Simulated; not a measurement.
# Rh2Si2, a composed functional: a self-consistent calculation at fixed positions

Program: an electronic-structure code (development build), plane waves with its own PAW datasets. The cell is a crystal's, with a point defect. It was generated, and needn't be a real material.

## Input

Lengths are in Å, energies in eV and positions fractional. Keys for the starting density, mixing and convergence are left out.

```yaml
crystal:
  lattice:
    - [0.017569, 4.069339, 0.007755]
    - [4.052864, 0.017569, 0.010289]
    - [2.022523, 2.033886, -5.047433]
  atoms:
    - { symbol: Rh, position: [0.734592, 0.199192, 0.516557] }
    - { symbol: Rh, position: [0.261057, 0.741497, 0.473734] }
    - { symbol: Si, position: [0.367973, 0.366978, 0.263287] }
    - { symbol: Si, position: [0.660059, 0.665165, 0.717091] }
kpoints:
  mp_grid: { grid: [5, 5, 4], shift: [0.0, 0.5, 0.5] }
magnetization:
  spin_polarized: false
scf:
  occupations: { method: fermi_dirac }
  lower_state_search: "off"
hamiltonian:
  pseudopotentials: { kind: paw }
  xc: { exchange: { b88: 0.72, rpw86: 0.28 }, correlation: lda }
basis:
  ecutwfc: 420
```

## Result

- Free energy: -14267.7233 eV per cell, -3566.9308 eV per atom (its zero depends on the PAW datasets)
- Energy extrapolated to zero smearing: -14267.7051 eV per cell
- Valence electrons: 42
- k-points at the start of the run: 50
- Spin: not polarised

Electrons near each atom are the smooth valence density's integral over a sphere (radii in Å: Rh 1.40, Si 1.40). The spheres may overlap, only waves up to 11 Å⁻¹ are summed, and the values aren't ionic charges.

| Atom | Electrons |
|---|---|
| Rh 1 | 16.68 |
| Rh 2 | 16.61 |
| Si 3 | 3.77 |
| Si 4 | 4.11 |

Long-wave Fourier components of the smooth valence density, as its integral over the cell times exp(-iG·r), in electrons:

| h k l | d, Å | Re | Im |
|---|---|---|---|
| 0 0 1 | 5.056 | -29.1 | -0.90 |
| 1 0 0 | 3.780 | -4.21 | 0.16 |
| 1 0 1 | 3.770 | -3.74 | -0.01 |
| 0 1 0 | 3.768 | 1.30 | 0.83 |
| 0 1 1 | 3.755 | -2.41 | 0.10 |
| 1 1 1 | 2.884 | -18.2 | -5.09 |
| 1 -1 0 | 2.859 | -18.4 | 3.64 |
| 1 0 -1 | 2.601 | 5.27 | -0.26 |
| 0 1 -1 | 2.598 | -3.72 | -0.98 |
| 1 0 2 | 2.591 | 4.62 | 0.31 |
| 0 1 2 | 2.585 | -1.32 | -0.62 |
| 0 0 2 | 2.528 | 16.5 | 0.93 |
| 1 1 0 | 2.512 | 17.0 | 3.65 |
| 1 1 2 | 2.498 | 17.3 | 4.69 |

This state isn't known to be the ground state.
